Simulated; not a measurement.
# HgO2Rb2, B3LYP: a self-consistent calculation at fixed positions

Program: an electronic-structure code (development build), plane waves with its own PAW datasets. The cell is strained, with displaced atoms. It was generated, and needn't be a real material.

## Input

Lengths are in Å, energies in eV and positions fractional. Keys for the starting density, mixing and convergence are left out.

```yaml
crystal:
  lattice:
    - [-0.071496, 4.254245, -0.010868]
    - [4.282393, -0.071496, 0.04276]
    - [2.031897, 2.110068, -7.179871]
  atoms:
    - { symbol: Hg, position: [0.032599, 0.99279, 0.973436] }
    - { symbol: O, position: [0.121696, 0.151883, 0.735807] }
    - { symbol: O, position: [0.874665, 0.880115, 0.310228] }
    - { symbol: Rb, position: [0.359605, 0.375284, 0.324559] }
    - { symbol: Rb, position: [0.676947, 0.637382, 0.639893] }
kpoints:
  mp_grid: { grid: [3, 3, 2], shift: [0, 0, 0] }
magnetization:
  spin_polarized: false
scf:
  occupations: { method: gaussian, width: 0.1883 }
hamiltonian:
  pseudopotentials: { kind: paw }
  xc: b3lyp
basis:
  ecutwfc: 420
```

## Result

The hybrid ran on the mesh above. Its free energy and density were then corrected to a 5×4×3 mesh, by adding the change that a BLYP run showed between the two meshes.

- Free energy: -21523.7168 eV per cell, -4304.7434 eV per atom (its zero depends on the PAW datasets)
- Valence electrons: 50
- k-points at the start of the run: 10
- Spin: not polarised

Electrons near each atom are the smooth valence density's integral over a sphere (radii in Å: Hg 1.40, O 0.95, Rb 1.40). The spheres may overlap, only waves up to 11 Å⁻¹ are summed, and the values aren't ionic charges.

| Atom | Electrons |
|---|---|
| Hg 1 | 19.10 |
| O 2 | 5.81 |
| O 3 | 5.50 |
| Rb 4 | 7.47 |
| Rb 5 | 7.52 |

Long-wave Fourier components of the smooth valence density, as the integral over the cell of the density times exp(-iG·r), in electrons:

| h k l | d, Å | Re | Im |
|---|---|---|---|
| 0 0 1 | 7.195 | 6.84 | 2.34 |
| 0 1 0 | 4.125 | 14.5 | 0.37 |
| 1 0 1 | 4.083 | 16.0 | -1.38 |
| 0 1 1 | 4.080 | 18.1 | 1.42 |
| 1 0 0 | 4.073 | 16.3 | -2.24 |
| 0 0 2 | 3.597 | 0.47 | 6.32 |
| 0 1 -1 | 3.226 | 13.5 | -3.23 |
| 1 0 2 | 3.189 | 13.1 | 5.04 |
| 1 0 -1 | 3.175 | 13.0 | -7.92 |
| 0 1 2 | 3.162 | 12.3 | 9.61 |
| 1 -1 0 | 3.068 | 29.9 | -2.76 |
| 1 1 1 | 2.967 | 28.7 | -2.28 |
| 1 -1 1 | 2.841 | 6.04 | -0.99 |
| 1 -1 -1 | 2.804 | 4.23 | -4.14 |

This state isn't known to be the ground state.
